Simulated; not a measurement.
# LiGe3Pd, a composed functional: a self-consistent calculation at fixed positions

Program: an electronic-structure code (development build), plane waves with its own PAW datasets. The cell is a known structure type with other elements put in, at an estimated volume. It was generated, and needn't be a real material.

## Input

Lengths are in Å, energies in eV and positions fractional. Keys for the starting density, mixing and convergence are left out.

```yaml
crystal:
  lattice:
    - [0.0, 4.227917, 0.0]
    - [4.227917, 0.0, 0.0]
    - [2.113959, 2.113959, -5.374689]
  atoms:
    - { symbol: Li, position: [0.626, 0.626, 0.748] }
    - { symbol: Ge, position: [0.752, 0.252, 0.496] }
    - { symbol: Ge, position: [0.252, 0.752, 0.496] }
    - { symbol: Pd, position: [0.0, 0.0, 0.0] }
    - { symbol: Ge, position: [0.391, 0.391, 0.218] }
kpoints:
  mp_grid: { grid: [3, 3, 2], shift: [0, 0, 0] }
magnetization:
  spin_polarized: false
scf:
  occupations: { method: fermi_dirac, width: 0.049 }
hamiltonian:
  pseudopotentials: { kind: paw }
  xc:
    exchange: pbe
    correlation: pbe
    exx: { coeff: 0.438, omega: 0.272 }
basis:
  ecutwfc: 420
```

## Result

The hybrid ran on the mesh above. Its free energy and density were then corrected to a 5×5×4 mesh, by adding the change that a PBE run showed between the two meshes.

- Free energy: -20069.9358 eV per cell, -4013.9872 eV per atom (its zero depends on the PAW datasets)
- Valence electrons: 63
- k-points at the start of the run: 8
- Spin: not polarised

Electrons near each atom are the smooth valence density's integral over a sphere (radii in Å: Li 1.40, Ge 1.40, Pd 1.40). The spheres may overlap, only waves up to 11 Å⁻¹ are summed, and the values aren't ionic charges.

| Atom | Electrons |
|---|---|
| Li 1 | 3.07 |
| Ge 2 | 12.78 |
| Ge 3 | 12.78 |
| Pd 4 | 17.03 |
| Ge 5 | 12.95 |

Long-wave Fourier components of the smooth valence density, as its integral over the cell times exp(-iG·r), in electrons:

| h k l | d, Å | Re | Im |
|---|---|---|---|
| 0 0 1 | 5.375 | -6.20 | -10.1 |
| 0 1 0 | 3.934 | 3.89 | -5.43 |
| 0 1 1 | 3.934 | 3.89 | 5.43 |
| 1 0 0 | 3.934 | 3.89 | -5.43 |
| 1 0 1 | 3.934 | 3.89 | 5.43 |
| 1 -1 0 | 2.990 | 4.02 | 0.00 |
| 1 1 1 | 2.990 | 4.02 | 0.00 |
| 0 1 -1 | 2.733 | 16.4 | -6.83 |
| 1 0 -1 | 2.733 | 16.4 | -6.83 |
| 0 1 2 | 2.733 | 16.4 | 6.83 |
| 1 0 2 | 2.733 | 16.4 | 6.83 |
| 0 0 2 | 2.687 | 18.7 | -2.69 |
| 1 1 0 | 2.613 | 29.8 | 6.55 |
| 1 1 2 | 2.613 | 29.8 | -6.55 |

This state isn't known to be the ground state.
